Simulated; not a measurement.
# Cr3P2Ti3F, PBE: a self-consistent calculation at fixed positions

Program: an electronic-structure code (development build), plane waves with its own PAW datasets. The cell is a crystal's, with a point defect. It was generated, and needn't be a real material.

## Input

Lengths are in Å, energies in eV and positions fractional. Keys for the starting density, mixing and convergence are left out.

```yaml
crystal:
  lattice:
    - [6.422213, -0.02038, 0.02841]
    - [-3.228756, 5.45042, 0.02082]
    - [0.014603, 0.020788, 3.232721]
  atoms:
    - { symbol: Cr, position: [0.246622, 0.995209, 0.993978] }
    - { symbol: Cr, position: [0.731266, 0.721208, 0.965839] }
    - { symbol: Cr, position: [0.011682, 0.261814, 0.968888] }
    - { symbol: P, position: [0.320959, 0.633987, 0.965745] }
    - { symbol: P, position: [0.647101, 0.321066, 0.002759] }
    - { symbol: Ti, position: [0.58196, 0.998888, 0.492745] }
    - { symbol: Ti, position: [0.385895, 0.396354, 0.478617] }
    - { symbol: Ti, position: [0.998906, 0.588667, 0.49531] }
    - { symbol: F, position: [0.990208, 0.002525, 0.480455] }
kpoints:
  mp_grid: { grid: [3, 4, 6], shift: [0.5, 0.0, 0.5] }
magnetization:
  spin_polarized: false
scf:
  occupations: { method: fermi_dirac }
  lower_state_search: "off"
hamiltonian:
  pseudopotentials: { kind: paw }
  xc: pbe
total_charge: -2
basis:
  ecutwfc: 420
```

## Result

- Free energy: -19921.6831 eV per cell, -2213.5203 eV per atom (its zero depends on the PAW datasets)
- Energy extrapolated to zero smearing: -19921.5540 eV per cell
- Valence electrons: 97
- k-points at the start of the run: 36
- Spin: not polarised

Electrons near each atom are the smooth valence density's integral over a sphere (radii in Å: Cr 1.40, P 1.39, Ti 1.40, F 0.96). The spheres may overlap, only waves up to 11 Å⁻¹ are summed, and the values aren't ionic charges.

| Atom | Electrons |
|---|---|
| Cr 1 | 13.87 |
| Cr 2 | 13.88 |
| Cr 3 | 14.04 |
| P 4 | 5.54 |
| P 5 | 5.39 |
| Ti 6 | 11.38 |
| Ti 7 | 11.63 |
| Ti 8 | 11.42 |
| F 9 | 6.74 |

Long-wave Fourier components of the smooth valence density, as its integral over the cell times exp(-iG·r), in electrons:

| h k l | d, Å | Re | Im |
|---|---|---|---|
| 1 -1 0 | 5.546 | 8.07 | 0.14 |
| 1 0 0 | 5.515 | 7.20 | -2.62 |
| 0 1 0 | 5.440 | 4.84 | -1.19 |
| 0 0 1 | 3.232 | 4.78 | 2.56 |
| 2 -1 0 | 3.211 | -8.35 | 4.33 |
| 1 -2 0 | 3.167 | -13.1 | -5.36 |
| 1 1 0 | 3.149 | -12.8 | -5.93 |
| 1 0 1 | 2.806 | 4.09 | 1.25 |
| 0 1 1 | 2.795 | 3.50 | -0.04 |
| 1 -1 1 | 2.794 | 5.87 | -0.61 |
| 1 -1 -1 | 2.791 | 8.83 | -1.96 |
| 2 -2 0 | 2.773 | 7.31 | 1.16 |
| 1 0 -1 | 2.772 | 7.09 | -1.85 |
| 0 1 -1 | 2.763 | 5.26 | 0.75 |

This state isn't known to be the ground state.
